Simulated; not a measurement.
# Sr2In4Se8, r2SCAN: a self-consistent calculation at fixed positions

Program: an electronic-structure code (development build), plane waves with its own PAW datasets. The cell is a slab in vacuum. It was generated, and needn't be a real material.

## Input

Lengths are in Å, energies in eV and positions fractional. Keys for the starting density, mixing and convergence are left out.

```yaml
crystal:
  lattice:
    - [7.943248, 0.0, 0.0]
    - [4.204054, 7.010789, 0.0]
    - [0.0, 0.0, 18.039409]
  atoms:
    - { symbol: Sr, position: [0.095549, 0.083862, 0.102316] }
    - { symbol: Sr, position: [0.41993, 0.414607, 0.191672] }
    - { symbol: In, position: [0.932145, 0.387377, 0.322929] }
    - { symbol: In, position: [0.765538, 0.736485, 0.139816] }
    - { symbol: In, position: [0.432187, 0.894056, 0.322314] }
    - { symbol: In, position: [0.922549, 0.898544, 0.321525] }
    - { symbol: Se, position: [0.602287, 0.033209, 0.245539] }
    - { symbol: Se, position: [0.098334, 0.058714, 0.253457] }
    - { symbol: Se, position: [0.040083, 0.597776, 0.241823] }
    - { symbol: Se, position: [0.898202, 0.901158, 0.049631] }
    - { symbol: Se, position: [0.412512, 0.434608, 0.034848] }
    - { symbol: Se, position: [0.89533, 0.462457, 0.050731] }
    - { symbol: Se, position: [0.612639, 0.5914, 0.242716] }
    - { symbol: Se, position: [0.477097, 0.887618, 0.049174] }
kpoints:
  mp_grid: { grid: [3, 3, 1], shift: [0.5, 0.0, 0.0] }
magnetization:
  spin_polarized: false
scf:
  occupations: { method: fermi_dirac }
  lower_state_search: "off"
hamiltonian:
  pseudopotentials: { kind: paw }
  xc: r2scan
basis:
  ecutwfc: 500
```

## Result

- Free energy: -73386.1674 eV per cell, -5241.8691 eV per atom (its zero depends on the PAW datasets)
- Energy extrapolated to zero smearing: -73385.8856 eV per cell
- Valence electrons: 200
- k-points at the start of the run: 5
- Spin: not polarised

Electrons near each atom are the smooth valence density's integral over a sphere (radii in Å: Sr 1.40, In 1.40, Se 1.40). The spheres may overlap, only waves up to 11 Å⁻¹ are summed, and the values aren't ionic charges.

| Atom | Electrons |
|---|---|
| Sr 1 | 8.17 |
| Sr 2 | 8.17 |
| In 3 | 11.42 |
| In 4 | 11.53 |
| In 5 | 11.47 |
| In 6 | 11.45 |
| Se 7 | 15.19 |
| Se 8 | 15.20 |
| Se 9 | 15.22 |
| Se 10 | 14.84 |
| Se 11 | 14.65 |
| Se 12 | 14.91 |
| Se 13 | 15.20 |
| Se 14 | 14.89 |

Long-wave Fourier components of the smooth valence density, as its integral over the cell times exp(-iG·r), in electrons:

| h k l | d, Å | Re | Im |
|---|---|---|---|
| 0 0 1 | 18.039 | 64.9 | -140 |
| 0 0 2 | 9.020 | -38.3 | -34.2 |
| 0 1 0 | 7.011 | 7.55 | 26.5 |
| 1 1 0 | 7.009 | -21.9 | -10.9 |
| 1 0 0 | 6.812 | 10.3 | 22.3 |
| 0 1 1 | 6.535 | 11.9 | 0.01 |
| 0 1 -1 | 6.535 | -26.6 | 17.6 |
| 1 1 1 | 6.533 | -17.7 | 22.3 |
| 1 1 -1 | 6.533 | 3.97 | -11.3 |
| 1 0 1 | 6.373 | 11.1 | -2.68 |
| 1 0 -1 | 6.373 | -21.4 | 18.3 |
| 0 0 3 | 6.013 | 45.4 | 11.4 |
| 0 1 2 | 5.535 | -0.19 | 3.33 |
| 0 1 -2 | 5.535 | -14.1 | -14.0 |

This state isn't known to be the ground state.
